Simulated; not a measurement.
# I6HfRb2, a composed functional: a self-consistent calculation at fixed positions

Program: an electronic-structure code (development build), plane waves with its own PAW datasets. The cell is a known structure type with other elements put in, at an estimated volume. It was generated, and needn't be a real material.

## Input

Lengths are in Å, energies in eV and positions fractional. Keys for the starting density, mixing and convergence are left out.

```yaml
crystal:
  lattice:
    - [0.0, 5.809326, 5.809326]
    - [5.809326, 0.0, 5.809326]
    - [5.809326, 5.809326, 0.0]
  atoms:
    - { symbol: I, position: [0.7563, 0.2437, 0.2437] }
    - { symbol: I, position: [0.2437, 0.7563, 0.2437] }
    - { symbol: I, position: [0.2437, 0.7563, 0.7563] }
    - { symbol: I, position: [0.7563, 0.2437, 0.7563] }
    - { symbol: I, position: [0.2437, 0.2437, 0.7563] }
    - { symbol: I, position: [0.7563, 0.7563, 0.2437] }
    - { symbol: Hf, position: [0.0, 0.0, 0.0] }
    - { symbol: Rb, position: [0.25, 0.25, 0.25] }
    - { symbol: Rb, position: [0.75, 0.75, 0.75] }
kpoints:
  mp_grid: { grid: [3, 3, 3], shift: [0.0, 0.0, 0.0] }
magnetization:
  spin_polarized: false
scf:
  occupations: { method: fermi_dirac }
  lower_state_search: "off"
hamiltonian:
  pseudopotentials: { kind: paw }
  xc: { exchange: r2scan, correlation: pbesol }
basis:
  ecutwfc: 500
```

## Result

- Free energy: -67554.1723 eV per cell, -7506.0191 eV per atom (its zero depends on the PAW datasets)
- Energy extrapolated to zero smearing: -67554.1723 eV per cell
- Valence electrons: 146
- k-points at the start of the run: 4
- Spin: not polarised

Electrons near each atom are the smooth valence density's integral over a sphere (radii in Å: I 1.40, Hf 1.40, Rb 1.40). The spheres may overlap, only waves up to 11 Å⁻¹ are summed, and the values aren't ionic charges.

| Atom | Electrons |
|---|---|
| I 1 | 15.17 |
| I 2 | 15.17 |
| I 3 | 15.17 |
| I 4 | 15.17 |
| I 5 | 15.17 |
| I 6 | 15.17 |
| Hf 7 | 23.74 |
| Rb 8 | 7.45 |
| Rb 9 | 7.45 |

Long-wave Fourier components of the smooth valence density, as its integral over the cell times exp(-iG·r), in electrons:

| h k l | d, Å | Re | Im |
|---|---|---|---|
| 0 0 1 | 6.708 | 27.0 | 0.00 |
| 0 1 0 | 6.708 | 27.0 | 0.00 |
| 1 0 0 | 6.708 | 27.0 | 0.00 |
| 1 1 1 | 6.708 | 27.0 | 0.00 |
| 0 1 1 | 5.809 | 38.1 | 0.00 |
| 1 0 1 | 5.809 | 38.1 | 0.00 |
| 1 1 0 | 5.809 | 38.1 | 0.00 |
| 0 1 -1 | 4.108 | 6.36 | 0.00 |
| 1 0 -1 | 4.108 | 6.36 | 0.00 |
| 1 1 2 | 4.108 | 6.36 | 0.00 |
| 1 -1 0 | 4.108 | 6.36 | 0.00 |
| 1 2 1 | 4.108 | 6.36 | 0.00 |
| 2 1 1 | 4.108 | 6.36 | 0.00 |
| 0 1 2 | 3.503 | 18.0 | 0.00 |

This state isn't known to be the ground state.
